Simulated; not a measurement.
# NaLi4Sn4, a composed functional: a self-consistent calculation at fixed positions

Program: an electronic-structure code (development build), plane waves with its own PAW datasets. The cell is a crystal's, with a point defect. It was generated, and needn't be a real material.

## Input

Lengths are in Å, energies in eV and positions fractional. Keys for the starting density, mixing and convergence are left out.

```yaml
crystal:
  lattice:
    - [4.677394, 0.017019, -0.037743]
    - [-2.323958, 3.978233, 0.069927]
    - [-2.418511, 1.452749, 10.267816]
  atoms:
    - { symbol: Na, position: [0.518991, 0.529476, 0.490846] }
    - { symbol: Li, position: [0.594362, 0.427552, 0.778505] }
    - { symbol: Li, position: [0.935136, 0.068695, 0.818523] }
    - { symbol: Sn, position: [0.761171, 0.208009, 0.308685] }
    - { symbol: Sn, position: [0.665677, 0.346982, 0.032428] }
    - { symbol: Li, position: [0.855746, 0.144927, 0.567225] }
    - { symbol: Sn, position: [0.228312, 0.804984, 0.646157] }
    - { symbol: Li, position: [0.078413, 0.945563, 0.192097] }
    - { symbol: Sn, position: [0.306063, 0.666839, 0.94724] }
kpoints:
  mp_grid: { grid: [3, 3, 1], shift: [0, 0, 0] }
magnetization:
  spin_polarized: false
scf:
  occupations: { method: fermi_dirac }
hamiltonian:
  pseudopotentials: { kind: paw }
  xc:
    exchange: pbe
    correlation: pbe
    exx: { coeff: 0.429, omega: 0.169 }
basis:
  ecutwfc: 420
```

## Result

The hybrid ran on the mesh above. Its free energy and density were then corrected to a 5×5×2 mesh, by adding the change that a PBE run showed between the two meshes.

- Free energy: -26432.1864 eV per cell, -2936.9096 eV per atom (its zero depends on the PAW datasets)
- Valence electrons: 77
- k-points at the start of the run: 5
- Spin: not polarised

Electrons near each atom are the smooth valence density's integral over a sphere (radii in Å: Na 1.40, Li 1.40, Sn 1.40). The spheres may overlap, only waves up to 11 Å⁻¹ are summed, and the values aren't ionic charges.

| Atom | Electrons |
|---|---|
| Na 1 | 8.37 |
| Li 2 | 2.78 |
| Li 3 | 2.65 |
| Sn 4 | 12.20 |
| Sn 5 | 12.40 |
| Li 6 | 2.87 |
| Sn 7 | 12.29 |
| Li 8 | 2.55 |
| Sn 9 | 12.34 |

Long-wave Fourier components of the smooth valence density, as its integral over the cell times exp(-iG·r), in electrons:

| h k l | d, Å | Re | Im |
|---|---|---|---|
| 0 0 1 | 10.228 | 4.03 | 3.17 |
| 0 0 2 | 5.114 | 11.6 | -0.77 |
| 1 0 0 | 4.012 | -10.4 | 2.85 |
| 1 -1 -1 | 4.000 | -7.44 | -3.46 |
| 0 1 0 | 3.939 | -8.60 | -1.14 |
| 1 0 -1 | 3.915 | -20.3 | 0.21 |
| 0 1 1 | 3.882 | -23.6 | -3.38 |
| 1 -1 0 | 3.863 | -17.8 | -2.01 |
| 1 -1 -2 | 3.602 | 18.4 | -1.38 |
| 1 0 1 | 3.578 | 15.4 | -0.60 |
| 0 1 -1 | 3.500 | 10.8 | -0.93 |
| 0 0 3 | 3.409 | 16.9 | 9.22 |
| 0 1 2 | 3.383 | -11.3 | 0.34 |
| 1 0 -2 | 3.381 | -7.50 | 0.14 |

This state isn't known to be the ground state.
